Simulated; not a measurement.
# CdY, a composed functional: a self-consistent calculation at fixed positions

Program: an electronic-structure code (development build), plane waves with its own PAW datasets. The cell is a known structure type with other elements put in, at an estimated volume, with no exact symmetry. It was generated, and needn't be a real material.

## Input

Lengths are in Å, energies in eV and positions fractional. Keys for the starting density, mixing and convergence are left out.

```yaml
crystal:
  lattice:
    - [3.7196168, 0.02457563, -0.02186434]
    - [0.02457563, 3.73563938, -0.00118756]
    - [-0.02186434, -0.00118756, 3.72799176]
  atoms:
    - { symbol: Cd, position: [0.06633, 0.027193, 3.3e-05] }
    - { symbol: "Y", position: [0.471583, 0.526286, 0.480509] }
kpoints:
  mp_grid: { grid: [5, 5, 5], shift: [0.0, 0.0, 0.5] }
magnetization:
  spin_polarized: false
scf:
  occupations: { method: fermi_dirac }
  lower_state_search: "off"
hamiltonian:
  pseudopotentials: { kind: paw }
  xc: { exchange: r2scan, correlation: pbe }
basis:
  ecutwfc: 500
```

## Result

- Free energy: -12127.5723 eV per cell, -6063.7862 eV per atom (its zero depends on the PAW datasets)
- Energy extrapolated to zero smearing: -12127.5439 eV per cell
- Valence electrons: 31
- k-points at the start of the run: 63
- Spin: not polarised

Electrons near each atom are the smooth valence density's integral over a sphere (radii in Å: Cd 1.40, Y 1.40). The spheres may overlap, only waves up to 11 Å⁻¹ are summed, and the values aren't ionic charges.

| Atom | Electrons |
|---|---|
| Cd 1 | 18.87 |
| Y 2 | 8.79 |

Long-wave Fourier components of the smooth valence density, as the integral over the cell of the density times exp(-iG·r), in electrons:

| h k l | d, Å | Re | Im |
|---|---|---|---|
| 0 1 0 | 3.735 | 8.74 | -1.54 |
| 0 0 1 | 3.728 | 8.90 | -0.80 |
| 1 0 0 | 3.719 | 7.66 | -7.38 |
| 1 1 0 | 2.653 | 14.6 | -6.75 |
| 1 0 -1 | 2.648 | 15.6 | -4.71 |
| 0 1 -1 | 2.639 | 16.3 | -3.31 |
| 0 1 1 | 2.638 | 16.4 | -2.27 |
| 1 -1 0 | 2.618 | 15.9 | -1.50 |
| 1 0 1 | 2.618 | 15.2 | -3.63 |
| 1 1 -1 | 2.171 | 4.99 | -5.21 |
| 1 1 1 | 2.153 | 4.96 | -5.98 |
| 1 -1 -1 | 2.151 | 6.39 | -3.16 |
| 1 -1 1 | 2.135 | 6.62 | -3.90 |
| 0 2 0 | 1.868 | 10.3 | -3.63 |

This state isn't known to be the ground state.
